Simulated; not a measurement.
# BaMn2As2, r2SCAN: a self-consistent calculation at fixed positions

Program: an electronic-structure code (development build), plane waves with its own PAW datasets. The cell is a known structure type with other elements put in, then strained and with its atoms displaced. It was generated, and needn't be a real material.

## Input

Lengths are in Å, energies in eV and positions fractional. Keys for the starting density, mixing and convergence are left out.

```yaml
crystal:
  lattice:
    - [-2.798063, 2.787793, 0.008612]
    - [-0.017988, 2.789699, 6.36155]
    - [2.780491, 2.770097, 0.00064]
  atoms:
    - { symbol: Ba, position: [0.976814, 0.021773, 0.001136] }
    - { symbol: Mn, position: [0.751687, 0.493921, 0.259186] }
    - { symbol: Mn, position: [0.212347, 0.510224, 0.768124] }
    - { symbol: As, position: [0.663974, 0.727352, 0.609087] }
    - { symbol: As, position: [0.323475, 0.286184, 0.402457] }
kpoints:
  mp_grid: { grid: [5, 3, 5], shift: [0.5, 0.5, 0.5] }
magnetization:
  spin_polarized: false
scf:
  occupations: { method: fermi_dirac }
  lower_state_search: "off"
hamiltonian:
  pseudopotentials: { kind: paw }
  xc: r2scan
basis:
  ecutwfc: 500
```

## Result

- Free energy: -23502.8403 eV per cell, -4700.5681 eV per atom (its zero depends on the PAW datasets)
- Energy extrapolated to zero smearing: -23502.7298 eV per cell
- Valence electrons: 70
- k-points at the start of the run: 38
- Spin: not polarised

Electrons near each atom are the smooth valence density's integral over a sphere (radii in Å: Ba 1.40, Mn 1.40, As 1.40). The spheres may overlap, only waves up to 11 Å⁻¹ are summed, and the values aren't ionic charges.

| Atom | Electrons |
|---|---|
| Ba 1 | 7.43 |
| Mn 2 | 14.76 |
| Mn 3 | 14.79 |
| As 4 | 14.45 |
| As 5 | 14.52 |

Long-wave Fourier components of the smooth valence density, as the integral over the cell of the density times exp(-iG·r), in electrons:

| h k l | d, Å | Re | Im |
|---|---|---|---|
| 0 1 0 | 6.357 | -24.9 | -0.47 |
| 1 1 0 | 3.777 | -14.7 | -0.07 |
| 1 0 0 | 3.767 | -3.34 | 0.59 |
| 0 1 1 | 3.751 | -7.34 | 0.31 |
| 0 0 1 | 3.750 | -12.8 | 0.57 |
| 0 2 0 | 3.178 | 5.49 | 0.10 |
| 1 2 0 | 2.896 | 18.6 | -1.04 |
| 1 -1 0 | 2.883 | 18.0 | 1.94 |
| 0 2 1 | 2.880 | 24.3 | -3.43 |
| 0 1 -1 | 2.879 | 18.0 | -0.45 |
| 1 0 -1 | 2.789 | 1.19 | -2.11 |
| 1 1 1 | 2.779 | 2.31 | -1.04 |
| 1 1 -1 | 2.557 | 24.9 | 3.64 |
| 1 -1 -1 | 2.551 | 9.99 | 3.32 |

This state isn't known to be the ground state. Spin polarisation was switched off, and a magnetic state may lie much lower.
